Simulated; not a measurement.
# S2Y2F2, a composed functional: a self-consistent calculation at fixed positions

Program: an electronic-structure code (development build), plane waves with its own PAW datasets. The cell is a known structure type with other elements put in, then strained and with its atoms displaced. It was generated, and needn't be a real material.

## Input

Lengths are in Å, energies in eV and positions fractional. Keys for the starting density, mixing and convergence are left out.

```yaml
crystal:
  lattice:
    - [4.001665, -0.002929, -0.00038]
    - [-2.003369, 3.466566, -0.003788]
    - [-2.002463, 1.147011, 8.276425]
  atoms:
    - { symbol: S, position: [0.404419, 0.576942, 0.176182] }
    - { symbol: S, position: [0.646781, 0.327119, 0.825735] }
    - { symbol: "Y", position: [0.506527, 0.491754, 0.492933] }
    - { symbol: F, position: [0.162, 0.799877, 0.529622] }
    - { symbol: F, position: [0.844488, 0.209536, 0.515099] }
    - { symbol: "Y", position: [0.012011, 0.030702, 0.979946] }
kpoints:
  mp_grid: { grid: [5, 5, 2], shift: [0.0, 0.0, 0.5] }
magnetization:
  spin_polarized: false
scf:
  occupations: { method: fermi_dirac }
  lower_state_search: "off"
hamiltonian:
  pseudopotentials: { kind: paw }
  xc:
    exchange: { pbe: { weight: 1.0, kappa: 1.16, mu: 0.1481 } }
    correlation: pbesol
basis:
  ecutwfc: 420
```

## Result

- Free energy: -11027.4417 eV per cell, -1837.9069 eV per atom (its zero depends on the PAW datasets)
- Energy extrapolated to zero smearing: -11027.4417 eV per cell
- Valence electrons: 48
- k-points at the start of the run: 25
- Spin: not polarised

Electrons near each atom are the smooth valence density's integral over a sphere (radii in Å: S 1.32, Y 1.40, F 0.96). The spheres may overlap, only waves up to 11 Å⁻¹ are summed, and the values aren't ionic charges.

| Atom | Electrons |
|---|---|
| S 1 | 5.41 |
| S 2 | 5.55 |
| Y 3 | 8.91 |
| F 4 | 6.75 |
| F 5 | 6.77 |
| Y 6 | 8.98 |

Long-wave Fourier components of the smooth valence density, as its integral over the cell times exp(-iG·r), in electrons:

| h k l | d, Å | Re | Im |
|---|---|---|---|
| 0 0 1 | 8.277 | -8.55 | 2.64 |
| 0 0 2 | 4.139 | 20.9 | -1.04 |
| 1 -1 -1 | 3.434 | 2.02 | 4.48 |
| 0 1 0 | 3.433 | -1.28 | -3.01 |
| 1 0 0 | 3.429 | 1.63 | 0.45 |
| 1 -1 0 | 3.341 | 4.08 | -0.02 |
| 1 0 -1 | 3.337 | 6.68 | -2.73 |
| 0 1 1 | 3.336 | 9.84 | 1.36 |
| 0 1 -1 | 3.029 | 2.79 | -3.55 |
| 1 -1 -2 | 3.026 | 0.24 | -1.54 |
| 1 0 1 | 3.023 | 0.00 | 2.05 |
| 1 -1 1 | 2.845 | 11.0 | -1.57 |
| 1 0 -2 | 2.842 | 11.0 | 0.06 |
| 0 1 2 | 2.839 | 8.42 | -0.24 |

This state isn't known to be the ground state.
